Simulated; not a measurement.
# Yb2N2, PBE: a self-consistent calculation at fixed positions

Program: an electronic-structure code (development build), plane waves with its own PAW datasets. The cell is a known structure type with other elements put in, at an estimated volume. It was generated, and needn't be a real material.

## Input

Lengths are in Å, energies in eV and positions fractional. Keys for the starting density, mixing and convergence are left out.

```yaml
crystal:
  lattice:
    - [2.40173376, 2.40173376, 0.0]
    - [-2.40173376, 2.40173376, 0.0]
    - [0.0, 0.0, 4.80346751]
  atoms:
    - { symbol: Yb, position: [0.0, 0.0, 0.0], spin: 1.0 }
    - { symbol: Yb, position: [0.5, 0.5, 0.5], spin: 1.0 }
    - { symbol: "N", position: [0.0, 0.0, 0.5] }
    - { symbol: "N", position: [0.5, 0.5, 0.0] }
kpoints:
  mp_grid: { grid: [5, 5, 4], shift: [0.5, 0.5, 0.5] }
magnetization:
  spin_polarized: true
scf:
  occupations: { method: fermi_dirac }
hamiltonian:
  pseudopotentials: { kind: paw }
  xc: pbe
basis:
  ecutwfc: 420
```

## Result

- Free energy: -28362.8280 eV per cell, -7090.7070 eV per atom (its zero depends on the PAW datasets)
- Energy extrapolated to zero smearing: -28362.6922 eV per cell
- Valence electrons: 58
- k-points at the start of the run: 12
- Spin: collinear
- Total spin moment of the cell: about 0.8 μB

Electrons near each atom are the smooth valence density's integral over a sphere (radii in Å: Yb 1.40, N 1.02). The spheres may overlap, only waves up to 11 Å⁻¹ are summed, and the values aren't ionic charges. The spin moments are the program's own, from other spheres that don't overlap.

| Atom | Electrons | Spin moment, μB |
|---|---|---|
| Yb 1 | 22.22 | 0.33 |
| Yb 2 | 22.22 | 0.33 |
| N 3 | 4.82 | 0.06 |
| N 4 | 4.82 | 0.06 |

Long-wave Fourier components of the smooth valence density, as its integral over the cell times exp(-iG·r), in electrons:

| h k l | d, Å | Re | Im |
|---|---|---|---|
| 0 1 1 | 2.773 | 24.7 | 0.00 |
| 0 1 -1 | 2.773 | 24.7 | 0.00 |
| 1 0 1 | 2.773 | 24.7 | 0.00 |
| 1 0 -1 | 2.773 | 24.7 | 0.00 |
| 1 1 0 | 2.402 | 33.6 | 0.00 |
| 1 -1 0 | 2.402 | 33.6 | 0.00 |
| 0 0 2 | 2.402 | 33.6 | 0.00 |
| 0 2 0 | 1.698 | 22.0 | 0.00 |
| 2 0 0 | 1.698 | 22.0 | 0.00 |
| 1 1 2 | 1.698 | 22.0 | 0.00 |
| 1 1 -2 | 1.698 | 22.0 | 0.00 |
| 1 -1 2 | 1.698 | 22.0 | 0.00 |
| 1 -1 -2 | 1.698 | 22.0 | 0.00 |
| 1 2 1 | 1.448 | 13.1 | 0.00 |

This state isn't known to be the ground state.
